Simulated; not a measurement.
# Se4Ge4, r2SCANh: a self-consistent calculation at fixed positions

Program: an electronic-structure code (development build), plane waves with its own PAW datasets. The cell matches entry 4003515 of the Crystallography Open Database, at 0.987 times its volume per atom.

## Input

Lengths are in Å, energies in eV and positions fractional. Keys for the starting density, mixing and convergence are left out.

```yaml
crystal:
  lattice:
    - [10.785414, 0.0, 0.0]
    - [0.0, 3.818652, 0.0]
    - [0.0, 0.0, 4.376092]
  atoms:
    - { symbol: Se, position: [0.1465, 0.75, 0.4976] }
    - { symbol: Se, position: [0.3535, 0.25, 0.9976] }
    - { symbol: Se, position: [0.6465, 0.75, 0.0024] }
    - { symbol: Se, position: [0.8535, 0.25, 0.5024] }
    - { symbol: Ge, position: [0.37899, 0.75, 0.6113] }
    - { symbol: Ge, position: [0.12101, 0.25, 0.1113] }
    - { symbol: Ge, position: [0.87899, 0.75, 0.8887] }
    - { symbol: Ge, position: [0.62101, 0.25, 0.3887] }
kpoints:
  mp_grid: { grid: [1, 4, 3], shift: [0, 0, 0] }
magnetization:
  spin_polarized: false
scf:
  occupations: { method: gaussian, width: 0.0604 }
hamiltonian:
  pseudopotentials: { kind: paw }
  xc: r2scanh
basis:
  ecutwfc: 500
```

## Result

The hybrid ran on the mesh above. Its free energy and density were then corrected to a 2×5×4 mesh, by adding the change that an r2SCAN run showed between the two meshes.

- Free energy: -39122.7508 eV per cell, -4890.3438 eV per atom (its zero depends on the PAW datasets)
- Valence electrons: 120
- k-points at the start of the run: 6
- Spin: not polarised

Electrons near each atom are the smooth valence density's integral over a sphere (radii in Å: Se 1.40, Ge 1.40). The spheres may overlap, only waves up to 11 Å⁻¹ are summed, and the values aren't ionic charges.

| Atom | Electrons |
|---|---|
| Se 1 | 15.14 |
| Se 2 | 15.14 |
| Se 3 | 15.14 |
| Se 4 | 15.14 |
| Ge 5 | 12.67 |
| Ge 6 | 12.67 |
| Ge 7 | 12.67 |
| Ge 8 | 12.67 |

Long-wave Fourier components of the smooth valence density, as its integral over the cell times exp(-iG·r), in electrons:

| h k l | d, Å | Re | Im |
|---|---|---|---|
| 2 0 0 | 5.393 | -12.4 | 0.00 |
| 1 0 1 | 4.055 | -6.22 | 0.00 |
| 1 0 -1 | 4.055 | -6.22 | 0.00 |
| 2 0 1 | 3.398 | -26.9 | 0.00 |
| 2 0 -1 | 3.398 | 26.9 | 0.00 |
| 2 1 0 | 3.116 | 3.87 | 0.00 |
| 2 -1 0 | 3.116 | -3.87 | 0.00 |
| 0 1 1 | 2.877 | -23.3 | 0.00 |
| 0 1 -1 | 2.877 | 23.3 | 0.00 |
| 1 1 1 | 2.780 | -52.4 | 0.00 |
| 1 1 -1 | 2.780 | -52.4 | 0.00 |
| 1 -1 1 | 2.780 | 52.4 | 0.00 |
| 1 -1 -1 | 2.780 | 52.4 | 0.00 |
| 3 0 1 | 2.778 | 20.3 | 0.00 |

This state isn't known to be the ground state.
